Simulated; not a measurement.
# H6B3, PBE: a self-consistent calculation at fixed positions

Program: an electronic-structure code (development build), plane waves with its own PAW datasets. The cell is disordered. It was generated, and needn't be a real material.

## Input

Lengths are in Å, energies in eV and positions fractional. Keys for the starting density, mixing and convergence are left out.

```yaml
crystal:
  lattice:
    - [3.687359, -0.576737, 0.279673]
    - [-0.019589, 3.862079, 0.474418]
    - [-0.11759, 0.524608, 4.180568]
  atoms:
    - { symbol: H, position: [0.436339, 0.642039, 0.938336] }
    - { symbol: H, position: [0.82772, 0.688313, 0.959769] }
    - { symbol: B, position: [0.254636, 0.11243, 0.10994] }
    - { symbol: B, position: [0.012539, 0.501341, 0.370552] }
    - { symbol: H, position: [0.672139, 0.999419, 0.934092] }
    - { symbol: H, position: [0.127997, 0.682301, 0.739586] }
    - { symbol: B, position: [0.668833, 0.914597, 0.506423] }
    - { symbol: H, position: [0.875997, 0.347657, 0.910787] }
    - { symbol: H, position: [0.409865, 0.428526, 0.649767] }
kpoints:
  mp_grid: { grid: [5, 5, 5], shift: [0.5, 0.5, 0.5] }
magnetization:
  spin_polarized: false
scf:
  occupations: { method: fermi_dirac }
  lower_state_search: "off"
hamiltonian:
  pseudopotentials: { kind: paw }
  xc: pbe
basis:
  ecutwfc: 420
```

## Result

- Free energy: -548.7277 eV per cell, -60.9697 eV per atom (its zero depends on the PAW datasets)
- Energy extrapolated to zero smearing: -548.6982 eV per cell
- Valence electrons: 15
- k-points at the start of the run: 63
- Spin: not polarised

Electrons near each atom are the smooth valence density's integral over a sphere (radii in Å: H 0.66, B 1.15). The spheres may overlap, only waves up to 11 Å⁻¹ are summed, and the values aren't ionic charges.

| Atom | Electrons |
|---|---|
| H 1 | 0.53 |
| H 2 | 0.55 |
| B 3 | 2.17 |
| B 4 | 2.19 |
| H 5 | 0.54 |
| H 6 | 0.53 |
| B 7 | 2.15 |
| H 8 | 0.53 |
| H 9 | 0.51 |

Long-wave Fourier components of the smooth valence density, as its integral over the cell times exp(-iG·r), in electrons:

| h k l | d, Å | Re | Im |
|---|---|---|---|
| 0 0 1 | 4.078 | 0.55 | 0.05 |
| 0 1 0 | 3.724 | -0.33 | 0.69 |
| 1 0 0 | 3.693 | 0.54 | 0.21 |
| 0 1 1 | 3.176 | -0.38 | -1.14 |
| 1 -1 0 | 2.862 | -0.68 | 0.92 |
| 1 0 1 | 2.833 | -0.70 | -1.22 |
| 1 0 -1 | 2.651 | 0.42 | 0.38 |
| 1 -1 -1 | 2.516 | 1.07 | -0.81 |
| 0 1 -1 | 2.459 | 0.97 | 0.22 |
| 1 1 0 | 2.434 | -1.68 | 0.51 |
| 1 1 1 | 2.313 | -0.57 | -0.07 |
| 1 -1 1 | 2.200 | -0.20 | -0.46 |
| 0 0 2 | 2.039 | 0.99 | 0.68 |
| 0 1 2 | 2.015 | 0.09 | -0.30 |

This state isn't known to be the ground state.
